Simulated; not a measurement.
# CeSr5Co, r2SCAN: a self-consistent calculation at fixed positions

Program: an electronic-structure code (development build), plane waves with its own PAW datasets. The cell is a known structure type with other elements put in, at an estimated volume. It was generated, and needn't be a real material.

## Input

Lengths are in Å, energies in eV and positions fractional. Keys for the starting density, mixing and convergence are left out.

```yaml
crystal:
  lattice:
    - [4.940499, 0.0, 0.0]
    - [0.0, 4.940499, 0.0]
    - [0.0, 0.0, 8.096362]
  atoms:
    - { symbol: Ce, position: [0.0, 0.0, 0.0] }
    - { symbol: Sr, position: [0.0, 0.5, 0.3103] }
    - { symbol: Sr, position: [0.5, 0.0, 0.3103] }
    - { symbol: Sr, position: [0.0, 0.5, 0.6897] }
    - { symbol: Sr, position: [0.5, 0.0, 0.6897] }
    - { symbol: Co, position: [0.0, 0.0, 0.5] }
    - { symbol: Sr, position: [0.5, 0.5, 0.0] }
kpoints:
  mp_grid: { grid: [4, 4, 3], shift: [0.0, 0.0, 0.5] }
magnetization:
  spin_polarized: false
scf:
  occupations: { method: fermi_dirac }
  lower_state_search: standard
hamiltonian:
  pseudopotentials: { kind: paw }
  xc: r2scan
basis:
  ecutwfc: 500
```

## Result

- Free energy: -29490.4305 eV per cell, -4212.9186 eV per atom (its zero depends on the PAW datasets)
- Energy extrapolated to zero smearing: -29490.1905 eV per cell
- Valence electrons: 79
- k-points at the start of the run: 12
- Spin: not polarised

Electrons near each atom are the smooth valence density's integral over a sphere (radii in Å: Ce 1.40, Sr 1.40, Co 1.39). The spheres may overlap, only waves up to 11 Å⁻¹ are summed, and the values aren't ionic charges.

| Atom | Electrons |
|---|---|
| Ce 1 | 9.46 |
| Sr 2 | 8.22 |
| Sr 3 | 8.22 |
| Sr 4 | 8.22 |
| Sr 5 | 8.22 |
| Co 6 | 16.64 |
| Sr 7 | 8.24 |

Long-wave Fourier components of the smooth valence density, as its integral over the cell times exp(-iG·r), in electrons:

| h k l | d, Å | Re | Im |
|---|---|---|---|
| 0 0 1 | 8.096 | -10.2 | 0.00 |
| 0 1 0 | 4.941 | 16.3 | 0.00 |
| 1 0 0 | 4.941 | 16.3 | 0.00 |
| 0 1 1 | 4.217 | -13.9 | 0.00 |
| 0 1 -1 | 4.217 | -13.9 | 0.00 |
| 1 0 1 | 4.217 | -13.9 | 0.00 |
| 1 0 -1 | 4.217 | -13.9 | 0.00 |
| 0 0 2 | 4.048 | 9.53 | 0.00 |
| 1 1 0 | 3.494 | 3.01 | 0.00 |
| 1 -1 0 | 3.494 | 3.01 | 0.00 |
| 1 1 1 | 3.208 | 4.06 | 0.00 |
| 1 1 -1 | 3.208 | 4.06 | 0.00 |
| 1 -1 1 | 3.208 | 4.06 | 0.00 |
| 1 -1 -1 | 3.208 | 4.06 | 0.00 |

This state isn't known to be the ground state.
